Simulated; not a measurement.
# Mn2As2, PBE +U: a self-consistent calculation at fixed positions

Program: an electronic-structure code (development build), plane waves with its own PAW datasets. The cell is a known structure type with other elements put in, at an estimated volume. It was generated, and needn't be a real material.

## Input

Lengths are in Å, energies in eV and positions fractional. Keys for the starting density, mixing and convergence are left out.

```yaml
crystal:
  lattice:
    - [5.1940647, 2.59703235, 2.59703235]
    - [2.59703235, 5.1940647, 2.59703235]
    - [2.59703235, 2.59703235, 5.1940647]
  atoms:
    - { symbol: Mn, position: [0.0, 0.0, 0.0], spin: 4.0 }
    - { symbol: Mn, position: [0.5, 0.5, 0.5], spin: 4.0 }
    - { symbol: As, position: [0.25, 0.25, 0.25] }
    - { symbol: As, position: [0.75, 0.75, 0.75] }
kpoints:
  mp_grid: { grid: [6, 6, 6], shift: [0.0, 0.0, 0.0] }
magnetization:
  spin_polarized: true
scf:
  occupations: { method: fermi_dirac, width: 0.0653 }
hamiltonian:
  pseudopotentials: { kind: paw }
  xc: pbe
  hubbard:
    projectors: all-electron-ortho-atomic
    sites: [{ species: Mn, l: d, u_eff: 2.57 }]
basis:
  ecutwfc: 420
```

## Result

- Free energy: -17508.1585 eV per cell, -4377.0396 eV per atom (its zero depends on the PAW datasets)
- Energy extrapolated to zero smearing: -17508.1517 eV per cell
- Valence electrons: 60
- k-points at the start of the run: 32
- Spin: collinear
- Total spin moment of the cell: about 8.0 μB

Electrons near each atom are the smooth valence density's integral over a sphere (radii in Å: Mn 1.40, As 1.40). The spheres may overlap, only waves up to 11 Å⁻¹ are summed, and the values aren't ionic charges. The spin moments are the program's own, from other spheres that don't overlap.

| Atom | Electrons | Spin moment, μB |
|---|---|---|
| Mn 1 | 14.20 | 4.02 |
| Mn 2 | 14.20 | 4.02 |
| As 3 | 14.22 | -0.19 |
| As 4 | 14.22 | -0.19 |

Long-wave Fourier components of the smooth valence density, as its integral over the cell times exp(-iG·r), in electrons:

| h k l | d, Å | Re | Im |
|---|---|---|---|
| 0 1 1 | 2.999 | 0.47 | 0.00 |
| 1 0 1 | 2.999 | 0.47 | 0.00 |
| 1 1 0 | 2.999 | 0.47 | 0.00 |
| 2 2 2 | 2.999 | 0.49 | 0.00 |
| 1 1 2 | 2.597 | 36.9 | 0.00 |
| 1 2 1 | 2.597 | 36.9 | 0.00 |
| 2 1 1 | 2.597 | 36.9 | 0.00 |
| 0 1 -1 | 1.836 | 26.8 | 0.00 |
| 1 0 -1 | 1.836 | 26.8 | 0.00 |
| 1 -1 0 | 1.836 | 26.8 | 0.00 |
| 2 3 3 | 1.836 | 26.8 | 0.00 |
| 3 2 3 | 1.836 | 26.8 | 0.00 |
| 3 3 2 | 1.836 | 26.8 | 0.00 |
| 0 0 2 | 1.566 | 0.53 | 0.00 |

This state isn't known to be the ground state.
